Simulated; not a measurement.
# Ca4Au4Bi2, r2SCAN: a self-consistent calculation at fixed positions

Program: an electronic-structure code (development build), plane waves with its own PAW datasets. The cell is a known structure type with other elements put in, then strained and with its atoms displaced. It was generated, and needn't be a real material.

## Input

Lengths are in Å, energies in eV and positions fractional. Keys for the starting density, mixing and convergence are left out.

```yaml
crystal:
  lattice:
    - [7.871062, 0.143305, 0.063533]
    - [0.143305, 7.773964, -0.088045]
    - [0.030236, -0.041902, 3.758108]
  atoms:
    - { symbol: Ca, position: [0.200531, 0.662717, 0.509068] }
    - { symbol: Ca, position: [0.32475, 0.168246, 0.550791] }
    - { symbol: Ca, position: [0.83501, 0.34428, 0.467136] }
    - { symbol: Ca, position: [0.673007, 0.826317, 0.480639] }
    - { symbol: Au, position: [0.616265, 0.121309, 0.010485] }
    - { symbol: Au, position: [0.881298, 0.624857, 0.967456] }
    - { symbol: Au, position: [0.36859, 0.880735, 0.980917] }
    - { symbol: Au, position: [0.143641, 0.371699, 0.01516] }
    - { symbol: Bi, position: [0.002365, 0.981121, 0.032366] }
    - { symbol: Bi, position: [0.496798, 0.49716, 0.029054] }
kpoints:
  mp_grid: { grid: [3, 3, 5], shift: [0.0, 0.0, 0.0] }
magnetization:
  spin_polarized: false
scf:
  occupations: { method: fermi_dirac, width: 0.0134 }
  lower_state_search: "off"
hamiltonian:
  pseudopotentials: { kind: paw }
  xc: r2scan
basis:
  ecutwfc: 500
```

## Result

- Free energy: -84769.9284 eV per cell, -8476.9928 eV per atom (its zero depends on the PAW datasets)
- Energy extrapolated to zero smearing: -84769.9267 eV per cell
- Valence electrons: 146
- k-points at the start of the run: 23
- Spin: not polarised

Electrons near each atom are the smooth valence density's integral over a sphere (radii in Å: Ca 1.40, Au 1.40, Bi 1.40). The spheres may overlap, only waves up to 11 Å⁻¹ are summed, and the values aren't ionic charges.

| Atom | Electrons |
|---|---|
| Ca 1 | 8.55 |
| Ca 2 | 8.60 |
| Ca 3 | 8.49 |
| Ca 4 | 8.52 |
| Au 5 | 17.97 |
| Au 6 | 17.99 |
| Au 7 | 18.03 |
| Au 8 | 18.01 |
| Bi 9 | 12.90 |
| Bi 10 | 12.94 |

Long-wave Fourier components of the smooth valence density, as its integral over the cell times exp(-iG·r), in electrons:

| h k l | d, Å | Re | Im |
|---|---|---|---|
| 1 0 0 | 7.866 | -2.13 | -4.42 |
| 0 1 0 | 7.769 | -0.24 | 1.28 |
| 1 1 0 | 5.632 | -17.0 | 2.33 |
| 1 -1 0 | 5.428 | -13.6 | -2.15 |
| 2 0 0 | 3.933 | 1.79 | 2.39 |
| 0 2 0 | 3.884 | 7.96 | 2.66 |
| 0 0 1 | 3.757 | 48.3 | -1.16 |
| 2 1 0 | 3.562 | -17.7 | -1.67 |
| 1 2 0 | 3.535 | 17.8 | 2.83 |
| 2 -1 0 | 3.458 | 22.3 | -2.33 |
| 1 -2 0 | 3.433 | -18.6 | -2.20 |
| 0 1 -1 | 3.413 | 4.90 | -0.70 |
| 1 0 1 | 3.413 | 2.20 | -2.64 |
| 1 0 -1 | 3.368 | -3.27 | -1.65 |

This state isn't known to be the ground state.
